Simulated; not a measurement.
# InSiTe3, PBE: a self-consistent calculation at fixed positions

Program: an electronic-structure code (development build), plane waves with its own PAW datasets. The cell is strained, with displaced atoms. It was generated, and needn't be a real material.

## Input

Lengths are in Å, energies in eV and positions fractional. Keys for the starting density, mixing and convergence are left out.

```yaml
crystal:
  lattice:
    - [3.610957, 6.239408, -0.008346]
    - [-3.602688, 6.234634, -0.007301]
    - [-0.001055, -0.009109, 7.275847]
  atoms:
    - { symbol: In, position: [0.354902, 0.293798, 0.509778] }
    - { symbol: Si, position: [0.993887, 0.014507, 0.324058] }
    - { symbol: Te, position: [0.001289, 0.66539, 0.204543] }
    - { symbol: Te, position: [0.377998, 0.985727, 0.26157] }
    - { symbol: Te, position: [0.651782, 0.33267, 0.229466] }
kpoints:
  mp_grid: { grid: [3, 3, 3], shift: [0.5, 0.5, 0.0] }
magnetization:
  spin_polarized: false
scf:
  occupations: { method: methfessel_paxton, width: 0.012 }
  lower_state_search: "off"
hamiltonian:
  pseudopotentials: { kind: paw }
  xc: pbe
basis:
  ecutwfc: 420
```

## Result

- Free energy: -27171.6706 eV per cell, -5434.3341 eV per atom (its zero depends on the PAW datasets)
- Energy extrapolated to zero smearing: -27171.6705 eV per cell
- Valence electrons: 65
- k-points at the start of the run: 14
- Spin: not polarised

Electrons near each atom are the smooth valence density's integral over a sphere (radii in Å: In 1.40, Si 1.40, Te 1.40). The spheres may overlap, only waves up to 11 Å⁻¹ are summed, and the values aren't ionic charges.

| Atom | Electrons |
|---|---|
| In 1 | 11.32 |
| Si 2 | 3.03 |
| Te 3 | 13.96 |
| Te 4 | 14.00 |
| Te 5 | 14.04 |

Long-wave Fourier components of the smooth valence density, as the integral over the cell of the density times exp(-iG·r), in electrons:

| h k l | d, Å | Re | Im |
|---|---|---|---|
| 0 0 1 | 7.276 | -8.05 | -44.5 |
| 1 0 0 | 6.248 | -8.08 | -7.11 |
| 0 1 0 | 6.241 | -0.31 | -9.72 |
| 1 1 0 | 6.237 | -5.97 | 11.7 |
| 1 0 -1 | 4.744 | 6.49 | 8.08 |
| 1 1 -1 | 4.741 | 3.86 | -3.51 |
| 0 1 -1 | 4.739 | -2.77 | 13.7 |
| 1 0 1 | 4.737 | 10.4 | 11.6 |
| 0 1 1 | 4.735 | -0.58 | 8.86 |
| 1 1 1 | 4.729 | 7.03 | -4.63 |
| 0 0 2 | 3.638 | -22.7 | -6.72 |
| 1 -1 0 | 3.607 | -8.94 | -29.0 |
| 2 1 0 | 3.604 | -2.71 | 28.2 |
| 1 2 0 | 3.600 | -6.42 | -25.1 |

This state isn't known to be the ground state.
